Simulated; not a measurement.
# Sr2AlMnO6, a composed functional: a self-consistent calculation at fixed positions

Program: an electronic-structure code (development build), plane waves with its own PAW datasets. The cell is a known structure type with other elements put in, then strained and with its atoms displaced. It was generated, and needn't be a real material.

## Input

Lengths are in Å, energies in eV and positions fractional. Keys for the starting density, mixing and convergence are left out.

```yaml
crystal:
  lattice:
    - [-0.032781, 5.460137, -0.020658]
    - [5.18238, -0.032781, -0.017232]
    - [2.587334, 2.728704, -3.961151]
  atoms:
    - { symbol: Sr, position: [0.255667, 0.754136, 0.487269] }
    - { symbol: Sr, position: [0.763038, 0.27079, 0.473606] }
    - { symbol: Al, position: [0.01657, 0.005255, 0.975894] }
    - { symbol: Mn, position: [0.483583, 0.46775, 0.019845] }
    - { symbol: O, position: [0.767308, 0.758863, 0.470306] }
    - { symbol: O, position: [0.221999, 0.232526, 0.54149] }
    - { symbol: O, position: [0.266013, 0.249892, 0.94943] }
    - { symbol: O, position: [0.253256, 0.790561, 0.949641] }
    - { symbol: O, position: [0.781011, 0.773596, 0.96359] }
    - { symbol: O, position: [0.774564, 0.269149, 0.966839] }
kpoints:
  mp_grid: { grid: [4, 4, 5], shift: [0.0, 0.0, 0.0] }
magnetization:
  spin_polarized: false
scf:
  occupations: { method: fermi_dirac }
  lower_state_search: "off"
hamiltonian:
  pseudopotentials: { kind: paw }
  xc:
    exchange: { pbe: { weight: 1.0, kappa: 1.245, mu: 0.1796 } }
    correlation: pbesol
basis:
  ecutwfc: 420
```

## Result

- Free energy: -14893.6457 eV per cell, -1489.3646 eV per atom (its zero depends on the PAW datasets)
- Energy extrapolated to zero smearing: -14893.5032 eV per cell
- Valence electrons: 74
- k-points at the start of the run: 42
- Spin: not polarised

Electrons near each atom are the smooth valence density's integral over a sphere (radii in Å: Sr 1.40, Al 1.40, Mn 1.40, O 0.95). The spheres may overlap, only waves up to 11 Å⁻¹ are summed, and the values aren't ionic charges.

| Atom | Electrons |
|---|---|
| Sr 1 | 8.11 |
| Sr 2 | 8.11 |
| Al 3 | 5.34 |
| Mn 4 | 15.01 |
| O 5 | 5.64 |
| O 6 | 5.73 |
| O 7 | 5.73 |
| O 8 | 5.72 |
| O 9 | 5.68 |
| O 10 | 5.68 |

Long-wave Fourier components of the smooth valence density, as its integral over the cell times exp(-iG·r), in electrons:

| h k l | d, Å | Re | Im |
|---|---|---|---|
| 1 0 1 | 4.505 | -7.55 | 0.64 |
| 1 0 0 | 4.473 | -7.83 | -1.48 |
| 0 1 1 | 4.343 | -7.85 | -0.49 |
| 0 1 0 | 4.317 | -8.91 | -2.46 |
| 0 0 1 | 3.942 | 10.2 | 3.01 |
| 1 -1 0 | 3.782 | 10.8 | -3.16 |
| 1 1 1 | 3.736 | 10.7 | 1.86 |
| 2 0 1 | 2.730 | 9.97 | 0.49 |
| 1 -1 1 | 2.730 | 9.99 | -2.01 |
| 1 -1 -1 | 2.728 | 9.59 | -2.57 |
| 1 1 2 | 2.725 | 10.1 | 1.05 |
| 1 1 0 | 2.698 | 9.17 | 0.81 |
| 0 2 1 | 2.591 | 8.92 | 2.43 |
| 1 0 2 | 2.375 | -9.05 | 2.25 |

This state isn't known to be the ground state.
